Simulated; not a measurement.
# SF2, PBE: a self-consistent calculation at fixed positions

Program: an electronic-structure code (development build), plane waves with its own PAW datasets. The system is an isolated atom, molecule or cluster in a periodic box.

## Input

Lengths are in Å, energies in eV and positions fractional. Keys for the starting density, mixing and convergence are left out.

```yaml
crystal:
  lattice:
    - [10.981028, 0.0, 0.0]
    - [0.0, 11.151045, 0.0]
    - [0.0, 0.0, 10.762379]
  atoms:
    - { symbol: S, position: [0.446006133, 0.511930915, 0.441811184] }
    - { symbol: F, position: [0.43301406, 0.426412009, 0.558188816] }
    - { symbol: F, position: [0.56698594, 0.573587991, 0.463857959] }
kpoints:
  mp_grid: { grid: [1, 1, 1], shift: [0.0, 0.0, 0.0] }
magnetization:
  spin_polarized: false
scf:
  occupations: { method: fermi_dirac, width: 0.0186 }
  lower_state_search: "off"
hamiltonian:
  pseudopotentials: { kind: paw }
  xc: pbe
basis:
  ecutwfc: 420
```

## Result

- Free energy: -2516.0439 eV per cell, -838.6813 eV per atom (its zero depends on the PAW datasets)
- Energy extrapolated to zero smearing: -2516.0439 eV per cell
- Valence electrons: 20
- k-points at the start of the run: 1
- Spin: not polarised

Electrons near each atom are the smooth valence density's integral over a sphere (radii in Å: S 1.32, F 0.96). The spheres may overlap, only waves up to 11 Å⁻¹ are summed, and the values aren't ionic charges.

| Atom | Electrons |
|---|---|
| S 1 | 7.00 |
| F 2 | 6.78 |
| F 3 | 6.84 |

Long-wave Fourier components of the smooth valence density, as its integral over the cell times exp(-iG·r), in electrons:

| h k l | d, Å | Re | Im |
|---|---|---|---|
| 0 1 0 | 11.151 | -17.8 | 0.39 |
| 1 0 0 | 10.981 | -17.8 | -1.86 |
| 0 0 1 | 10.762 | -18.3 | -1.04 |
| 1 1 0 | 7.824 | 13.6 | 1.41 |
| 1 -1 0 | 7.824 | 18.2 | 2.04 |
| 0 1 1 | 7.744 | 18.1 | 0.53 |
| 0 1 -1 | 7.744 | 14.4 | -1.53 |
| 1 0 1 | 7.686 | 17.3 | 2.43 |
| 1 0 -1 | 7.686 | 15.2 | 0.59 |
| 1 1 1 | 6.329 | -14.8 | -2.12 |
| 1 1 -1 | 6.329 | -9.84 | 0.12 |
| 1 -1 1 | 6.329 | -15.8 | -2.53 |
| 1 -1 -1 | 6.329 | -17.4 | -1.12 |
| 0 2 0 | 5.575 | 12.2 | -0.65 |

This state isn't known to be the ground state.
